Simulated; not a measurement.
# Ba3Mn3O9, a composed functional: a self-consistent calculation at fixed positions

Program: an electronic-structure code (development build), plane waves with its own PAW datasets. The cell is a slab in vacuum. It was generated, and needn't be a real material.

## Input

Lengths are in Å, energies in eV and positions fractional. Keys for the starting density, mixing and convergence are left out.

```yaml
crystal:
  lattice:
    - [8.497145, 0.0, 0.0]
    - [-2.248974, 5.183451, 0.0]
    - [0.0, 0.0, 21.27476392]
  atoms:
    - { symbol: Ba, position: [0.907599, 0.240586, 0.51351428] }
    - { symbol: Ba, position: [0.517171, 0.559402, 0.56316851] }
    - { symbol: Ba, position: [0.284431, 0.930713, 0.46420122] }
    - { symbol: Mn, position: [0.485425, 0.528053, 0.40188115] }
    - { symbol: Mn, position: [0.971793, 0.785951, 0.6004656] }
    - { symbol: Mn, position: [0.820105, 0.687121, 0.42684877] }
    - { symbol: O, position: [0.526764, 0.060704, 0.5726199] }
    - { symbol: O, position: [0.627702, 0.82065, 0.44753388] }
    - { symbol: O, position: [0.62174, 0.366781, 0.44743519] }
    - { symbol: O, position: [0.2704, 0.418405, 0.45337909] }
    - { symbol: O, position: [0.172061, 0.107375, 0.57728693] }
    - { symbol: O, position: [0.176272, 0.663616, 0.57997847] }
    - { symbol: O, position: [0.993655, 0.526685, 0.3995344] }
    - { symbol: O, position: [0.992545, 0.026517, 0.40043459] }
    - { symbol: O, position: [0.898294, 0.736993, 0.51014518] }
kpoints:
  mp_grid: { grid: [3, 4, 1], shift: [0.5, 0.5, 0.0] }
magnetization:
  spin_polarized: false
scf:
  occupations: { method: fermi_dirac, width: 0.0281 }
  lower_state_search: "off"
hamiltonian:
  pseudopotentials: { kind: paw }
  xc: { exchange: r2scan, correlation: pbe }
efield:
  axis: 3
  dipole_correction: true
  amplitude: 0.135
basis:
  ecutwfc: 500
```

## Result

- Free energy: -34706.6051 eV per cell, -2313.7737 eV per atom (its zero depends on the PAW datasets)
- Energy extrapolated to zero smearing: -34706.5753 eV per cell
- Valence electrons: 129
- k-points at the start of the run: 6
- Spin: not polarised

Electrons near each atom are the smooth valence density's integral over a sphere (radii in Å: Ba 1.40, Mn 1.40, O 0.95). The spheres may overlap, only waves up to 11 Å⁻¹ are summed, and the values aren't ionic charges.

| Atom | Electrons |
|---|---|
| Ba 1 | 7.32 |
| Ba 2 | 7.30 |
| Ba 3 | 7.32 |
| Mn 4 | 14.59 |
| Mn 5 | 14.20 |
| Mn 6 | 14.86 |
| O 7 | 5.43 |
| O 8 | 5.60 |
| O 9 | 5.59 |
| O 10 | 5.50 |
| O 11 | 5.46 |
| O 12 | 5.41 |
| O 13 | 5.41 |
| O 14 | 5.42 |
| O 15 | 5.65 |

Long-wave Fourier components of the smooth valence density, as its integral over the cell times exp(-iG·r), in electrons:

| h k l | d, Å | Re | Im |
|---|---|---|---|
| 0 0 1 | 21.275 | -114 | -8.02 |
| 0 0 2 | 10.637 | 75.2 | 13.8 |
| 1 0 0 | 7.795 | 9.88 | 7.91 |
| 1 0 1 | 7.319 | -1.14 | -0.15 |
| 1 0 -1 | 7.319 | -14.6 | -14.5 |
| 0 0 3 | 7.092 | -25.8 | -16.0 |
| 1 0 2 | 6.288 | -8.85 | -5.87 |
| 1 0 -2 | 6.288 | 14.6 | 17.6 |
| 1 -1 0 | 5.425 | 27.0 | -19.3 |
| 0 0 4 | 5.319 | -18.1 | 14.7 |
| 1 -1 1 | 5.257 | -17.6 | 7.37 |
| 1 -1 -1 | 5.257 | -28.2 | 25.5 |
| 1 0 3 | 5.246 | 16.2 | 8.30 |
| 1 0 -3 | 5.246 | -11.4 | -16.0 |

This state isn't known to be the ground state.
